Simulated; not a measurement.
# Hg6Pt2Li2O4, a composed functional: a self-consistent calculation at fixed positions

Program: an electronic-structure code (development build), plane waves with its own PAW datasets. The cell is a stack of two films. It was generated, and needn't be a real material.

## Input

Lengths are in Å, energies in eV and positions fractional. Keys for the starting density, mixing and convergence are left out.

```yaml
crystal:
  lattice:
    - [3.002222, -0.083287, 0.036966]
    - [1.329253, -2.825478, 0.050989]
    - [0.324265, -0.344969, 26.973261]
  atoms:
    - { symbol: Hg, position: [0.50938, 0.228306, 0.052617] }
    - { symbol: Hg, position: [0.70127, 0.578771, 0.157509] }
    - { symbol: Hg, position: [0.980266, 0.87442, 0.259499] }
    - { symbol: Hg, position: [0.299959, 0.022859, 0.363828] }
    - { symbol: Hg, position: [0.503702, 0.236008, 0.477497] }
    - { symbol: Hg, position: [0.639352, 0.523684, 0.576178] }
    - { symbol: Pt, position: [0.132184, 0.373121, 0.79511] }
    - { symbol: Pt, position: [0.381891, 0.770791, 0.974685] }
    - { symbol: Li, position: [0.388318, 0.691155, 0.702584] }
    - { symbol: Li, position: [0.623421, 0.107044, 0.88608] }
    - { symbol: O, position: [0.744446, 0.107009, 0.743011] }
    - { symbol: O, position: [0.050782, 0.451735, 0.92289] }
    - { symbol: O, position: [0.053265, 0.347746, 0.662451] }
    - { symbol: O, position: [0.372086, 0.7047, 0.843507] }
kpoints:
  mp_grid: { grid: [7, 6, 1], shift: [0.0, 0.0, 0.0] }
magnetization:
  spin_polarized: false
scf:
  occupations: { method: gaussian, width: 0.0941 }
  lower_state_search: "off"
hamiltonian:
  pseudopotentials: { kind: paw }
  xc:
    exchange: { pbe: { weight: 1.0, kappa: 0.708, mu: 0.1667 } }
    correlation: lyp
basis:
  ecutwfc: 420
```

## Result

- Free energy: -109754.2919 eV per cell, -7839.5923 eV per atom (its zero depends on the PAW datasets)
- Energy extrapolated to zero smearing: -109754.2658 eV per cell
- Valence electrons: 186
- k-points at the start of the run: 22
- Spin: not polarised

Electrons near each atom are the smooth valence density's integral over a sphere (radii in Å: Hg 1.40, Pt 1.40, Li 1.40, O 0.95). The spheres may overlap, only waves up to 11 Å⁻¹ are summed, and the values aren't ionic charges.

| Atom | Electrons |
|---|---|
| Hg 1 | 18.68 |
| Hg 2 | 18.56 |
| Hg 3 | 18.57 |
| Hg 4 | 18.55 |
| Hg 5 | 18.56 |
| Hg 6 | 18.48 |
| Pt 7 | 16.87 |
| Pt 8 | 16.88 |
| Li 9 | 3.41 |
| Li 10 | 3.66 |
| O 11 | 5.50 |
| O 12 | 5.55 |
| O 13 | 5.35 |
| O 14 | 5.57 |

Long-wave Fourier components of the smooth valence density, as its integral over the cell times exp(-iG·r), in electrons:

| h k l | d, Å | Re | Im |
|---|---|---|---|
| 0 0 1 | 26.961 | 7.41 | -7.90 |
| 0 0 2 | 13.480 | 7.83 | 1.90 |
| 0 0 3 | 8.987 | -4.14 | -0.96 |
| 0 0 4 | 6.740 | 15.7 | -15.7 |
| 0 0 5 | 5.392 | 18.7 | 9.96 |
| 0 0 6 | 4.494 | 5.02 | 9.27 |
| 0 0 7 | 3.852 | -6.04 | -0.80 |
| 0 0 8 | 3.370 | 1.76 | 2.90 |
| 0 0 9 | 2.996 | -23.9 | -51.0 |
| 0 1 0 | 2.787 | -8.68 | -9.17 |
| 0 1 1 | 2.779 | 7.13 | -9.96 |
| 0 1 -1 | 2.765 | -18.0 | 34.2 |
| 0 1 2 | 2.743 | -5.97 | 12.6 |
| 0 1 -2 | 2.716 | -6.33 | -39.4 |

This state isn't known to be the ground state.
